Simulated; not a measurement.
# Ba3Sn2Se2O5, r2SCAN: a self-consistent calculation at fixed positions

Program: an electronic-structure code (development build), plane waves with its own PAW datasets. The cell is a known structure type with other elements put in, then strained and with its atoms displaced. It was generated, and needn't be a real material.

## Input

Lengths are in Å, energies in eV and positions fractional. Keys for the starting density, mixing and convergence are left out.

```yaml
crystal:
  lattice:
    - [0.032452, 4.223653, 0.098242]
    - [4.202963, 0.032452, -0.051625]
    - [2.269618, 1.838966, -12.277044]
  atoms:
    - { symbol: Ba, position: [0.495298, 0.472609, 0.988455] }
    - { symbol: Ba, position: [0.336353, 0.35383, 0.325367] }
    - { symbol: Ba, position: [0.640377, 0.651889, 0.665472] }
    - { symbol: Sn, position: [0.090713, 0.083308, 0.843548] }
    - { symbol: Sn, position: [0.900925, 0.900199, 0.167292] }
    - { symbol: Se, position: [0.206937, 0.2731, 0.570857] }
    - { symbol: Se, position: [0.759181, 0.764379, 0.418044] }
    - { symbol: O, position: [0.665444, 0.087979, 0.822842] }
    - { symbol: O, position: [0.09851, 0.589337, 0.824327] }
    - { symbol: O, position: [0.403471, 0.887547, 0.181403] }
    - { symbol: O, position: [0.875126, 0.425171, 0.172118] }
    - { symbol: O, position: [0.988319, 0.951565, 0.002484] }
kpoints:
  mp_grid: { grid: [4, 5, 2], shift: [0.0, 0.0, 0.0] }
magnetization:
  spin_polarized: false
scf:
  occupations: { method: fermi_dirac }
  lower_state_search: "off"
hamiltonian:
  pseudopotentials: { kind: paw }
  xc: r2scan
basis:
  ecutwfc: 500
```

## Result

- Free energy: -43780.0184 eV per cell, -3648.3349 eV per atom (its zero depends on the PAW datasets)
- Energy extrapolated to zero smearing: -43779.9757 eV per cell
- Valence electrons: 120
- k-points at the start of the run: 22
- Spin: not polarised

Electrons near each atom are the smooth valence density's integral over a sphere (radii in Å: Ba 1.40, Sn 1.40, Se 1.40, O 0.95). The spheres may overlap, only waves up to 11 Å⁻¹ are summed, and the values aren't ionic charges.

| Atom | Electrons |
|---|---|
| Ba 1 | 7.36 |
| Ba 2 | 7.48 |
| Ba 3 | 7.45 |
| Sn 4 | 12.82 |
| Sn 5 | 12.50 |
| Se 6 | 15.09 |
| Se 7 | 15.09 |
| O 8 | 5.78 |
| O 9 | 5.71 |
| O 10 | 5.71 |
| O 11 | 5.73 |
| O 12 | 5.79 |

Long-wave Fourier components of the smooth valence density, as its integral over the cell times exp(-iG·r), in electrons:

| h k l | d, Å | Re | Im |
|---|---|---|---|
| 0 0 1 | 12.287 | 3.03 | -1.14 |
| 0 0 2 | 6.144 | -2.71 | 2.35 |
| 1 0 0 | 4.192 | 15.4 | 2.83 |
| 0 1 1 | 4.159 | 26.3 | 0.36 |
| 1 0 1 | 4.127 | 21.3 | 3.52 |
| 0 1 0 | 4.124 | 8.66 | 2.74 |
| 0 0 3 | 4.096 | -22.4 | 3.58 |
| 1 0 -1 | 3.825 | -4.39 | -0.94 |
| 0 1 2 | 3.777 | -8.14 | 1.22 |
| 0 1 -1 | 3.701 | -3.11 | 2.11 |
| 1 0 2 | 3.682 | -5.60 | -2.14 |
| 1 0 -2 | 3.279 | 3.97 | -2.09 |
| 0 1 3 | 3.234 | 6.27 | -0.56 |
| 0 1 -2 | 3.155 | 1.07 | -5.01 |

This state isn't known to be the ground state.
